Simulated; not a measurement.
# TmS2Rb, LDA: a self-consistent calculation at fixed positions

Program: an electronic-structure code (development build), plane waves with its own PAW datasets. The cell is strained, with displaced atoms. It was generated, and needn't be a real material.

## Input

Lengths are in Å, energies in eV and positions fractional. Keys for the starting density, mixing and convergence are left out.

```yaml
crystal:
  lattice:
    - [2.058521, 3.543513, 0.020004]
    - [-1.997355, 3.508198, -0.036368]
    - [-1.910994, 1.139733, 7.657802]
  atoms:
    - { symbol: Tm, position: [0.456535, 0.015584, 0.501515] }
    - { symbol: S, position: [0.236193, 0.534506, 0.694468] }
    - { symbol: S, position: [0.77849, 0.459745, 0.291648] }
    - { symbol: Rb, position: [0.999138, 0.009486, 0.016247] }
kpoints:
  mp_grid: { grid: [5, 5, 3], shift: [0.0, 0.0, 0.5] }
magnetization:
  spin_polarized: false
scf:
  occupations: { method: fermi_dirac, width: 0.0748 }
hamiltonian:
  pseudopotentials: { kind: paw }
  xc: lda
basis:
  ecutwfc: 420
```

## Result

- Free energy: -17598.3496 eV per cell, -4399.5874 eV per atom (its zero depends on the PAW datasets)
- Energy extrapolated to zero smearing: -17598.2062 eV per cell
- Valence electrons: 44
- k-points at the start of the run: 38
- Spin: not polarised

Electrons near each atom are the smooth valence density's integral over a sphere (radii in Å: Tm 1.40, S 1.32, Rb 1.40). The spheres may overlap, only waves up to 11 Å⁻¹ are summed, and the values aren't ionic charges.

| Atom | Electrons |
|---|---|
| Tm 1 | 20.78 |
| S 2 | 5.28 |
| S 3 | 5.27 |
| Rb 4 | 7.48 |

Long-wave Fourier components of the smooth valence density, as its integral over the cell times exp(-iG·r), in electrons:

| h k l | d, Å | Re | Im |
|---|---|---|---|
| 0 0 1 | 7.686 | -16.8 | -0.73 |
| 0 0 2 | 3.843 | 16.8 | -1.97 |
| 1 0 0 | 3.512 | -10.5 | -4.62 |
| 1 1 0 | 3.487 | -11.1 | -3.26 |
| 0 1 1 | 3.436 | -11.4 | 1.06 |
| 1 1 1 | 3.367 | 15.0 | 1.92 |
| 1 0 -1 | 3.365 | 14.5 | 5.76 |
| 0 1 0 | 3.364 | 15.2 | -2.04 |
| 1 0 1 | 3.047 | 24.5 | 3.72 |
| 1 1 -1 | 3.014 | 24.6 | 2.72 |
| 0 1 2 | 2.950 | 24.2 | -2.35 |
| 0 1 -1 | 2.818 | -8.85 | 1.44 |
| 1 1 2 | 2.794 | -8.97 | -3.18 |
| 1 0 -2 | 2.780 | -8.62 | -3.88 |

This state isn't known to be the ground state.
